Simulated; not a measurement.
# SnY2Ag2, a composed functional: a self-consistent calculation at fixed positions

Program: an electronic-structure code (development build), plane waves with its own PAW datasets. The cell is a crystal's, with a point defect. It was generated, and needn't be a real material.

## Input

Lengths are in Å, energies in eV and positions fractional. Keys for the starting density, mixing and convergence are left out.

```yaml
crystal:
  lattice:
    - [-3.532453, -0.031666, 3.664831]
    - [3.473511, 0.034054, 3.605889]
    - [0.06572, 6.549707, 0.002388]
  atoms:
    - { symbol: Sn, position: [0.496472, 0.534942, 0.500061] }
    - { symbol: "Y", position: [0.03724, 0.028944, 0.483243] }
    - { symbol: "Y", position: [0.489201, 0.518844, 0.979485] }
    - { symbol: Ag, position: [0.977648, 0.482478, 0.247886] }
    - { symbol: Ag, position: [0.527359, 0.994762, 0.718937] }
kpoints:
  mp_grid: { grid: [2, 2, 2], shift: [0, 0, 0] }
magnetization:
  spin_polarized: false
scf:
  occupations: { method: fermi_dirac }
hamiltonian:
  pseudopotentials: { kind: paw }
  xc:
    exchange: pbe
    correlation: pbe
    exx: { coeff: 0.358, omega: 0.202 }
basis:
  ecutwfc: 420
```

## Result

The hybrid ran on the mesh above. Its free energy and density were then corrected to a 4×4×3 mesh, by adding the change that a PBE run showed between the two meshes.

- Free energy: -28924.6785 eV per cell, -5784.9357 eV per atom (its zero depends on the PAW datasets)
- Valence electrons: 74
- k-points at the start of the run: 8
- Spin: not polarised

Electrons near each atom are the smooth valence density's integral over a sphere (radii in Å: Sn 1.40, Y 1.40, Ag 1.40). The spheres may overlap, only waves up to 11 Å⁻¹ are summed, and the values aren't ionic charges.

| Atom | Electrons |
|---|---|
| Sn 1 | 12.25 |
| Y 2 | 8.64 |
| Y 3 | 8.62 |
| Ag 4 | 18.15 |
| Ag 5 | 18.19 |

Long-wave Fourier components of the smooth valence density, as its integral over the cell times exp(-iG·r), in electrons:

| h k l | d, Å | Re | Im |
|---|---|---|---|
| 0 0 1 | 6.549 | -15.3 | -0.08 |
| 1 0 0 | 5.086 | -11.4 | 2.45 |
| 0 1 0 | 5.003 | -10.9 | 0.66 |
| 1 0 -1 | 4.043 | 0.53 | 31.8 |
| 0 1 1 | 4.004 | -8.75 | 27.6 |
| 1 0 1 | 3.991 | -0.40 | -29.8 |
| 0 1 -1 | 3.948 | -3.87 | -28.1 |
| 1 1 0 | 3.635 | -6.81 | -6.29 |
| 1 -1 0 | 3.502 | -6.84 | 5.48 |
| 0 0 2 | 3.274 | -6.16 | -2.86 |
| 1 1 1 | 3.179 | -10.8 | 3.34 |
| 1 1 -1 | 3.177 | -0.33 | 3.03 |
| 1 -1 -1 | 3.114 | -2.79 | -1.91 |
| 1 -1 1 | 3.064 | -8.79 | -0.59 |

This state isn't known to be the ground state.
